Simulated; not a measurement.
# W2Si4B, a composed functional: a self-consistent calculation at fixed positions

Program: an electronic-structure code (development build), plane waves with its own PAW datasets. The cell is a crystal's, with a point defect. It was generated, and needn't be a real material.

## Input

Lengths are in Å, energies in eV and positions fractional. Keys for the starting density, mixing and convergence are left out.

```yaml
crystal:
  lattice:
    - [-1.671225, 1.67123, 4.100018]
    - [3.342454, -2.0e-06, 3.0e-06]
    - [-5.0e-06, 6.684904, 5.0e-06]
  atoms:
    - { symbol: W, position: [0.958061, 0.997676, 0.025459] }
    - { symbol: W, position: [0.008061, 0.00925, 0.497961] }
    - { symbol: Si, position: [0.658568, 0.322508, 0.833305] }
    - { symbol: Si, position: [0.669888, 0.308178, 0.333479] }
    - { symbol: Si, position: [0.324621, 0.691138, 0.689225] }
    - { symbol: Si, position: [0.315245, 0.690862, 0.181235] }
    - { symbol: B, position: [0.58957, 0.75921, 0.304369] }
kpoints:
  mp_grid: { grid: [5, 6, 3], shift: [0.5, 0.0, 0.0] }
magnetization:
  spin_polarized: false
scf:
  occupations: { method: fermi_dirac }
  lower_state_search: "off"
hamiltonian:
  pseudopotentials: { kind: paw }
  xc: { exchange: r2scan, correlation: pbe }
basis:
  ecutwfc: 500
```

## Result

- Free energy: -23497.7569 eV per cell, -3356.8224 eV per atom (its zero depends on the PAW datasets)
- Energy extrapolated to zero smearing: -23497.7010 eV per cell
- Valence electrons: 47
- k-points at the start of the run: 46
- Spin: not polarised

Electrons near each atom are the smooth valence density's integral over a sphere (radii in Å: W 1.40, Si 1.40, B 1.15). The spheres may overlap, only waves up to 11 Å⁻¹ are summed, and the values aren't ionic charges.

| Atom | Electrons |
|---|---|
| W 1 | 12.76 |
| W 2 | 12.46 |
| Si 3 | 3.49 |
| Si 4 | 4.72 |
| Si 5 | 3.51 |
| Si 6 | 4.17 |
| B 7 | 4.23 |

Long-wave Fourier components of the smooth valence density, as its integral over the cell times exp(-iG·r), in electrons:

| h k l | d, Å | Re | Im |
|---|---|---|---|
| 0 0 1 | 6.190 | -0.85 | -4.37 |
| 1 0 1 | 4.232 | 1.63 | 2.37 |
| 1 0 0 | 4.100 | 13.6 | 2.99 |
| 0 1 0 | 3.095 | 13.5 | 1.31 |
| 1 0 2 | 3.095 | 13.8 | -2.05 |
| 1 -1 0 | 3.095 | 12.8 | 3.16 |
| 0 0 2 | 3.095 | 10.8 | -0.90 |
| 1 0 -1 | 2.945 | -1.06 | 2.02 |
| 1 -1 1 | 2.941 | 1.06 | -0.43 |
| 0 1 1 | 2.941 | 1.27 | -1.26 |
| 0 1 -1 | 2.623 | -1.29 | 1.29 |
| 1 -1 -1 | 2.623 | -1.74 | 2.67 |
| 1 -1 2 | 2.364 | 11.1 | -0.74 |
| 0 1 2 | 2.364 | 11.1 | -2.83 |

This state isn't known to be the ground state.
